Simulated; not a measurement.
# BiBa2Sb2, PBE: a self-consistent calculation at fixed positions

Program: an electronic-structure code (development build), plane waves with its own PAW datasets. The cell is strained, with displaced atoms. It was generated, and needn't be a real material.

## Input

Lengths are in Å, energies in eV and positions fractional. Keys for the starting density, mixing and convergence are left out.

```yaml
crystal:
  lattice:
    - [-2.376471, 3.821901, 4.937102]
    - [4.716376, -0.007203, -0.012145]
    - [2.364941, 3.746121, -4.883848]
  atoms:
    - { symbol: Bi, position: [0.986239, 0.987461, 0.999215] }
    - { symbol: Ba, position: [0.708461, 0.263868, 0.262932] }
    - { symbol: Ba, position: [0.306985, 0.792547, 0.735551] }
    - { symbol: Sb, position: [0.70278, 0.52613, 0.707218] }
    - { symbol: Sb, position: [0.270504, 0.459778, 0.286032] }
kpoints:
  mp_grid: { grid: [3, 4, 3], shift: [0.5, 0.5, 0.0] }
magnetization:
  spin_polarized: false
scf:
  occupations: { method: fermi_dirac }
  lower_state_search: "off"
hamiltonian:
  pseudopotentials: { kind: paw }
  xc: pbe
basis:
  ecutwfc: 420
```

## Result

- Free energy: -37268.4715 eV per cell, -7453.6943 eV per atom (its zero depends on the PAW datasets)
- Energy extrapolated to zero smearing: -37268.4253 eV per cell
- Valence electrons: 65
- k-points at the start of the run: 18
- Spin: not polarised

Electrons near each atom are the smooth valence density's integral over a sphere (radii in Å: Bi 1.40, Ba 1.40, Sb 1.40). The spheres may overlap, only waves up to 11 Å⁻¹ are summed, and the values aren't ionic charges.

| Atom | Electrons |
|---|---|
| Bi 1 | 12.85 |
| Ba 2 | 7.40 |
| Ba 3 | 7.39 |
| Sb 4 | 13.15 |
| Sb 5 | 13.14 |

Long-wave Fourier components of the smooth valence density, as its integral over the cell times exp(-iG·r), in electrons:

| h k l | d, Å | Re | Im |
|---|---|---|---|
| 1 0 0 | 6.032 | 2.59 | 0.85 |
| 0 0 1 | 5.951 | 4.90 | -0.08 |
| 1 0 -1 | 4.904 | 23.8 | 3.07 |
| 1 -1 -1 | 4.259 | -8.31 | 0.03 |
| 0 1 0 | 4.242 | -10.5 | -0.33 |
| 1 -1 0 | 4.008 | 9.18 | -0.87 |
| 0 1 1 | 3.997 | 0.84 | 2.71 |
| 1 0 1 | 3.784 | 0.36 | -1.52 |
| 2 -1 -1 | 3.121 | 21.0 | 1.88 |
| 1 1 0 | 3.103 | 14.6 | -0.14 |
| 1 -1 -2 | 3.094 | 16.1 | 0.76 |
| 0 1 -1 | 3.086 | 23.0 | -0.48 |
| 2 0 -1 | 3.017 | 9.00 | 0.40 |
| 2 0 0 | 3.016 | -13.9 | -0.83 |

This state isn't known to be the ground state.
